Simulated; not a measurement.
# Cd2H4O4Hg, PBE: a self-consistent calculation at fixed positions

Program: an electronic-structure code (development build), plane waves with its own PAW datasets. The cell is a crystal's, with a point defect. It was generated, and needn't be a real material.

## Input

Lengths are in Å, energies in eV and positions fractional. Keys for the starting density, mixing and convergence are left out.

```yaml
crystal:
  lattice:
    - [-0.099055, 0.003022, 3.72541]
    - [6.172219, 0.002313, -0.001087]
    - [3.038669, 5.595808, 1.866756]
  atoms:
    - { symbol: Cd, position: [0.843661, 0.852168, 0.308086] }
    - { symbol: Cd, position: [0.15642, 0.14973, 0.698453] }
    - { symbol: H, position: [0.158421, 0.675474, 0.675763] }
    - { symbol: H, position: [0.84773, 0.35165, 0.315501] }
    - { symbol: H, position: [0.831158, 0.500323, 0.008445] }
    - { symbol: O, position: [0.503433, 0.123507, 0.98513] }
    - { symbol: O, position: [0.2243, 0.605936, 0.557169] }
    - { symbol: O, position: [0.773944, 0.152761, 0.448516] }
    - { symbol: H, position: [0.260485, 0.671436, 0.997449] }
    - { symbol: O, position: [0.917012, 0.694036, 0.006101] }
    - { symbol: Hg, position: [0.364652, 0.432992, 0.975587] }
kpoints:
  mp_grid: { grid: [5, 4, 3], shift: [0.0, 0.5, 0.0] }
magnetization:
  spin_polarized: false
scf:
  occupations: { method: fermi_dirac, width: 0.0231 }
  lower_state_search: "off"
hamiltonian:
  pseudopotentials: { kind: paw }
  xc: pbe
basis:
  ecutwfc: 420
```

## Result

- Free energy: -32649.0349 eV per cell, -2968.0941 eV per atom (its zero depends on the PAW datasets)
- Energy extrapolated to zero smearing: -32649.0314 eV per cell
- Valence electrons: 88
- k-points at the start of the run: 30
- Spin: not polarised

Electrons near each atom are the smooth valence density's integral over a sphere (radii in Å: Cd 1.40, H 0.66, O 0.95, Hg 1.40). The spheres may overlap, only waves up to 11 Å⁻¹ are summed, and the values aren't ionic charges.

| Atom | Electrons |
|---|---|
| Cd 1 | 18.44 |
| Cd 2 | 18.45 |
| H 3 | 0.92 |
| H 4 | 0.79 |
| H 5 | 0.72 |
| O 6 | 5.57 |
| O 7 | 5.69 |
| O 8 | 5.63 |
| H 9 | 0.77 |
| O 10 | 5.65 |
| Hg 11 | 19.06 |

Long-wave Fourier components of the smooth valence density, as its integral over the cell times exp(-iG·r), in electrons:

| h k l | d, Å | Re | Im |
|---|---|---|---|
| 0 0 1 | 5.593 | 6.80 | 3.32 |
| 0 1 1 | 5.404 | 4.00 | -8.63 |
| 0 1 0 | 5.401 | 3.97 | -6.10 |
| 1 0 1 | 3.536 | 12.1 | -10.4 |
| 1 0 0 | 3.533 | 8.78 | -8.12 |
| 1 -1 0 | 3.228 | 28.7 | 4.12 |
| 0 1 2 | 3.192 | -30.5 | -1.75 |
| 0 1 -1 | 3.190 | -34.8 | 0.43 |
| 1 1 1 | 3.152 | 15.1 | 11.7 |
| 0 2 1 | 3.085 | 33.3 | 10.9 |
| 1 -1 1 | 2.797 | 5.51 | -6.46 |
| 0 0 2 | 2.797 | 6.86 | 4.51 |
| 1 -1 -1 | 2.794 | 4.67 | -9.20 |
| 1 1 2 | 2.748 | -8.47 | 22.2 |

This state isn't known to be the ground state.
